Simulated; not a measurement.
# O2S2La2Cu2, r2SCAN +U: a self-consistent calculation at fixed positions

Program: an electronic-structure code (development build), plane waves with its own PAW datasets. The cell is strained, with displaced atoms. It was generated, and needn't be a real material.

## Input

Lengths are in Å, energies in eV and positions fractional. Keys for the starting density, mixing and convergence are left out.

```yaml
crystal:
  lattice:
    - [4.112901, 0.017903, -0.092526]
    - [0.017903, 3.910461, -0.022658]
    - [-0.197206, -0.048292, 8.213805]
  atoms:
    - { symbol: O, position: [0.192863, 0.748462, 0.027237] }
    - { symbol: O, position: [0.780876, 0.238966, 0.982788] }
    - { symbol: S, position: [0.262745, 0.240387, 0.670814] }
    - { symbol: S, position: [0.755562, 0.735567, 0.316262] }
    - { symbol: La, position: [0.268621, 0.247466, 0.137484] }
    - { symbol: La, position: [0.757237, 0.759898, 0.837681] }
    - { symbol: Cu, position: [0.27108, 0.745983, 0.499479] }
    - { symbol: Cu, position: [0.77823, 0.26388, 0.498689] }
kpoints:
  mp_grid: { grid: [5, 5, 3], shift: [0.0, 0.5, 0.0] }
magnetization:
  spin_polarized: true
  magnetic_field: -3.92
scf:
  occupations: { method: fermi_dirac }
hamiltonian:
  pseudopotentials: { kind: paw }
  xc: r2scan
  hubbard:
    projectors: all-electron-ortho-atomic
    sites: [{ species: Cu, l: d, u: 3.82, j: 0.79 }]
basis:
  ecutwfc: 500
```

## Result

- Free energy: -28751.9235 eV per cell, -3593.9904 eV per atom (its zero depends on the PAW datasets)
- Energy extrapolated to zero smearing: -28751.9235 eV per cell
- Valence electrons: 84
- k-points at the start of the run: 38
- Spin: collinear, with every site's spin moment under 0.01 μB

Electrons near each atom are the smooth valence density's integral over a sphere (radii in Å: O 0.95, S 1.32, La 1.40, Cu 1.40). The spheres may overlap, only waves up to 11 Å⁻¹ are summed, and the values aren't ionic charges.

| Atom | Electrons |
|---|---|
| O 1 | 5.83 |
| O 2 | 5.78 |
| S 3 | 5.47 |
| S 4 | 5.42 |
| La 5 | 8.44 |
| La 6 | 8.30 |
| Cu 7 | 18.51 |
| Cu 8 | 18.52 |

Long-wave Fourier components of the smooth valence density, as the integral over the cell of the density times exp(-iG·r), in electrons:

| h k l | d, Å | Re | Im |
|---|---|---|---|
| 0 0 1 | 8.207 | -18.6 | 0.04 |
| 1 0 0 | 4.109 | 2.97 | 0.17 |
| 0 0 2 | 4.103 | 34.3 | -1.27 |
| 0 1 0 | 3.910 | -1.17 | 0.02 |
| 1 0 -1 | 3.745 | 5.58 | -0.20 |
| 1 0 1 | 3.608 | -1.73 | 0.07 |
| 0 1 -1 | 3.546 | 3.22 | -1.28 |
| 0 1 1 | 3.514 | 1.40 | 0.20 |
| 1 0 -2 | 2.974 | 17.3 | -1.83 |
| 0 1 -2 | 2.847 | 6.70 | -1.38 |
| 1 1 0 | 2.845 | 24.4 | -3.56 |
| 1 0 2 | 2.839 | -10.1 | -0.64 |
| 1 -1 0 | 2.821 | -24.7 | 2.10 |
| 0 1 2 | 2.815 | -9.26 | -1.49 |

This state isn't known to be the ground state.
